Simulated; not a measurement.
# CuHg2Ti, HSE06: a self-consistent calculation at fixed positions

Program: an electronic-structure code (development build), plane waves with its own PAW datasets. The cell is strained, with displaced atoms. It was generated, and needn't be a real material.

## Input

Lengths are in Å, energies in eV and positions fractional. Keys for the starting density, mixing and convergence are left out.

```yaml
crystal:
  lattice:
    - [-0.006657, 3.03867, 3.051297]
    - [3.05511, -0.096557, 3.141197]
    - [3.044379, 3.117839, -0.085825]
  atoms:
    - { symbol: Cu, position: [0.528309, 0.453349, 0.505593], spin: 1.0 }
    - { symbol: Hg, position: [0.663287, 0.749462, 0.745535] }
    - { symbol: Hg, position: [0.025939, 0.007717, 0.023668] }
    - { symbol: Ti, position: [0.304155, 0.277915, 0.157586], spin: 1.0 }
kpoints:
  mp_grid: { grid: [3, 3, 3], shift: [0, 0, 0] }
magnetization:
  spin_polarized: true
scf:
  occupations: { method: fermi_dirac }
hamiltonian:
  pseudopotentials: { kind: paw }
  xc: hse06
basis:
  ecutwfc: 420
```

## Result

The hybrid ran on the mesh above. Its free energy and density were then corrected to a 5×5×5 mesh, by adding the change that a PBE run showed between the two meshes.

- Free energy: -36752.9238 eV per cell, -9188.2309 eV per atom (its zero depends on the PAW datasets)
- Valence electrons: 71
- k-points at the start of the run: 14
- Spin: collinear
- Total spin moment of the cell: about 0.3 μB

Electrons near each atom are the smooth valence density's integral over a sphere (radii in Å: Cu 1.40, Hg 1.40, Ti 1.40). The spheres may overlap, only waves up to 11 Å⁻¹ are summed, and the values aren't ionic charges. The spin moments are the program's own, from other spheres that don't overlap.

| Atom | Electrons | Spin moment, μB |
|---|---|---|
| Cu 1 | 18.94 | 0.00 |
| Hg 2 | 19.23 | 0.00 |
| Hg 3 | 19.32 | 0.00 |
| Ti 4 | 11.22 | 0.29 |

Long-wave Fourier components of the smooth valence density, as its integral over the cell times exp(-iG·r), in electrons:

| h k l | d, Å | Re | Im |
|---|---|---|---|
| 0 1 0 | 3.659 | -2.29 | 0.88 |
| 0 0 1 | 3.642 | 2.65 | 5.85 |
| 1 0 0 | 3.524 | -11.5 | 4.84 |
| 1 1 1 | 3.514 | 4.70 | -9.80 |
| 1 1 0 | 3.135 | 9.91 | -3.98 |
| 1 0 1 | 3.123 | 8.72 | -15.9 |
| 0 1 1 | 3.053 | 7.29 | -2.07 |
| 0 1 -1 | 2.277 | 34.5 | 0.91 |
| 1 -1 0 | 2.189 | 32.5 | -2.89 |
| 1 2 1 | 2.189 | 32.1 | 5.17 |
| 1 0 -1 | 2.186 | 31.7 | -1.71 |
| 1 1 2 | 2.177 | 31.2 | 4.42 |
| 2 1 1 | 2.153 | 28.1 | 0.84 |
| 1 2 0 | 1.916 | 3.54 | -8.81 |

This state isn't known to be the ground state.
